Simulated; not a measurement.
# F8Sc2Li2, r2SCAN: a self-consistent calculation at fixed positions

Program: an electronic-structure code (development build), plane waves with its own PAW datasets. The cell is disordered. It was generated, and needn't be a real material.

## Input

Lengths are in Å, energies in eV and positions fractional. Keys for the starting density, mixing and convergence are left out.

```yaml
crystal:
  lattice:
    - [4.803548, 0.542308, -0.657808]
    - [0.257298, 5.987064, 0.605442]
    - [-0.155868, -1.17966, 4.836515]
  atoms:
    - { symbol: F, position: [0.183692, 0.251062, 0.07317] }
    - { symbol: F, position: [0.646831, 0.704486, 0.703489] }
    - { symbol: F, position: [0.845282, 0.202681, 0.503558] }
    - { symbol: F, position: [0.438138, 0.090257, 0.832037] }
    - { symbol: F, position: [0.891821, 0.682962, 0.256907] }
    - { symbol: F, position: [0.113529, 0.018497, 0.631754] }
    - { symbol: F, position: [0.356026, 0.572498, 0.159122] }
    - { symbol: F, position: [0.584701, 0.276222, 0.687042] }
    - { symbol: Sc, position: [0.477118, 0.954653, 0.33422] }
    - { symbol: Sc, position: [0.132054, 0.511871, 0.671449] }
    - { symbol: Li, position: [0.917019, 0.928201, 0.984925] }
    - { symbol: Li, position: [0.744957, 0.356837, 0.121833] }
kpoints:
  mp_grid: { grid: [4, 3, 4], shift: [0.5, 0.0, 0.0] }
magnetization:
  spin_polarized: false
scf:
  occupations: { method: gaussian, width: 0.2267 }
  lower_state_search: "off"
hamiltonian:
  pseudopotentials: { kind: paw }
  xc: r2scan
basis:
  ecutwfc: 500
```

## Result

- Free energy: -11170.0403 eV per cell, -930.8367 eV per atom (its zero depends on the PAW datasets)
- Energy extrapolated to zero smearing: -11169.9552 eV per cell
- Valence electrons: 84
- k-points at the start of the run: 24
- Spin: not polarised

Electrons near each atom are the smooth valence density's integral over a sphere (radii in Å: F 0.96, Sc 1.40, Li 1.40). The spheres may overlap, only waves up to 11 Å⁻¹ are summed, and the values aren't ionic charges.

| Atom | Electrons |
|---|---|
| F 1 | 6.70 |
| F 2 | 6.68 |
| F 3 | 6.78 |
| F 4 | 6.75 |
| F 5 | 6.70 |
| F 6 | 6.73 |
| F 7 | 6.69 |
| F 8 | 6.77 |
| Sc 9 | 9.02 |
| Sc 10 | 8.97 |
| Li 11 | 2.59 |
| Li 12 | 2.78 |

Long-wave Fourier components of the smooth valence density, as its integral over the cell times exp(-iG·r), in electrons:

| h k l | d, Å | Re | Im |
|---|---|---|---|
| 0 1 0 | 5.924 | 2.71 | -6.15 |
| 0 0 1 | 4.859 | -7.10 | 6.63 |
| 1 0 0 | 4.759 | -4.06 | -3.66 |
| 0 1 -1 | 3.991 | -13.2 | -2.75 |
| 1 1 0 | 3.940 | -9.91 | 0.60 |
| 1 0 -1 | 3.736 | -3.00 | -6.40 |
| 0 1 1 | 3.559 | 3.85 | 1.82 |
| 1 -1 0 | 3.516 | -1.93 | 0.10 |
| 1 1 -1 | 3.454 | -4.27 | 1.63 |
| 1 0 1 | 3.140 | -3.56 | -9.99 |
| 0 2 0 | 2.962 | -0.55 | -13.1 |
| 1 -1 -1 | 2.931 | 3.64 | -2.34 |
| 1 1 1 | 2.776 | -6.81 | 4.96 |
| 1 -1 1 | 2.773 | 13.8 | 0.65 |

This state isn't known to be the ground state.
